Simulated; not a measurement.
# Hf3IrBr3, PBE0: a self-consistent calculation at fixed positions

Program: an electronic-structure code (development build), plane waves with its own PAW datasets. The cell is a known structure type with other elements put in, at an estimated volume. It was generated, and needn't be a real material.

## Input

Lengths are in Å, energies in eV and positions fractional. Keys for the starting density, mixing and convergence are left out.

```yaml
crystal:
  lattice:
    - [5.636071, 0.0, 0.0]
    - [0.0, 5.636071, 0.0]
    - [0.0, 0.0, 5.636071]
  atoms:
    - { symbol: Hf, position: [0.5, 0.5, 0.0] }
    - { symbol: Hf, position: [0.0, 0.5, 0.5] }
    - { symbol: Hf, position: [0.5, 0.0, 0.5] }
    - { symbol: Ir, position: [0.5, 0.5, 0.5] }
    - { symbol: Br, position: [0.5, 0.0, 0.0] }
    - { symbol: Br, position: [0.0, 0.5, 0.0] }
    - { symbol: Br, position: [0.0, 0.0, 0.5] }
kpoints:
  mp_grid: { grid: [2, 2, 2], shift: [0, 0, 0] }
magnetization:
  spin_polarized: false
scf:
  occupations: { method: fermi_dirac, width: 0.0362 }
hamiltonian:
  pseudopotentials: { kind: paw }
  xc: pbe0
basis:
  ecutwfc: 420
```

## Result

The hybrid ran on the mesh above. Its free energy and density were then corrected to a 3×3×3 mesh, by adding the change that a PBE run showed between the two meshes.

- Free energy: -67450.1831 eV per cell, -9635.7404 eV per atom (its zero depends on the PAW datasets)
- Valence electrons: 116
- k-points at the start of the run: 4
- Spin: not polarised

Electrons near each atom are the smooth valence density's integral over a sphere (radii in Å: Hf 1.40, Ir 1.40, Br 1.40). The spheres may overlap, only waves up to 11 Å⁻¹ are summed, and the values aren't ionic charges.

| Atom | Electrons |
|---|---|
| Hf 1 | 23.67 |
| Hf 2 | 23.67 |
| Hf 3 | 23.67 |
| Ir 4 | 16.01 |
| Br 5 | 6.21 |
| Br 6 | 6.21 |
| Br 7 | 6.21 |

Long-wave Fourier components of the smooth valence density, as its integral over the cell times exp(-iG·r), in electrons:

| h k l | d, Å | Re | Im |
|---|---|---|---|
| 0 0 1 | 5.636 | -32.0 | 0.00 |
| 0 1 0 | 5.636 | -32.0 | 0.00 |
| 1 0 0 | 5.636 | -32.0 | 0.00 |
| 0 1 1 | 3.985 | -11.5 | 0.00 |
| 0 1 -1 | 3.985 | -11.5 | 0.00 |
| 1 0 1 | 3.985 | -11.5 | 0.00 |
| 1 0 -1 | 3.985 | -11.5 | 0.00 |
| 1 1 0 | 3.985 | -11.5 | 0.00 |
| 1 -1 0 | 3.985 | -11.5 | 0.00 |
| 1 1 1 | 3.254 | 33.9 | 0.00 |
| 1 1 -1 | 3.254 | 33.9 | 0.00 |
| 1 -1 1 | 3.254 | 33.9 | 0.00 |
| 1 -1 -1 | 3.254 | 33.9 | 0.00 |
| 0 0 2 | 2.818 | 66.1 | 0.00 |

This state isn't known to be the ground state.
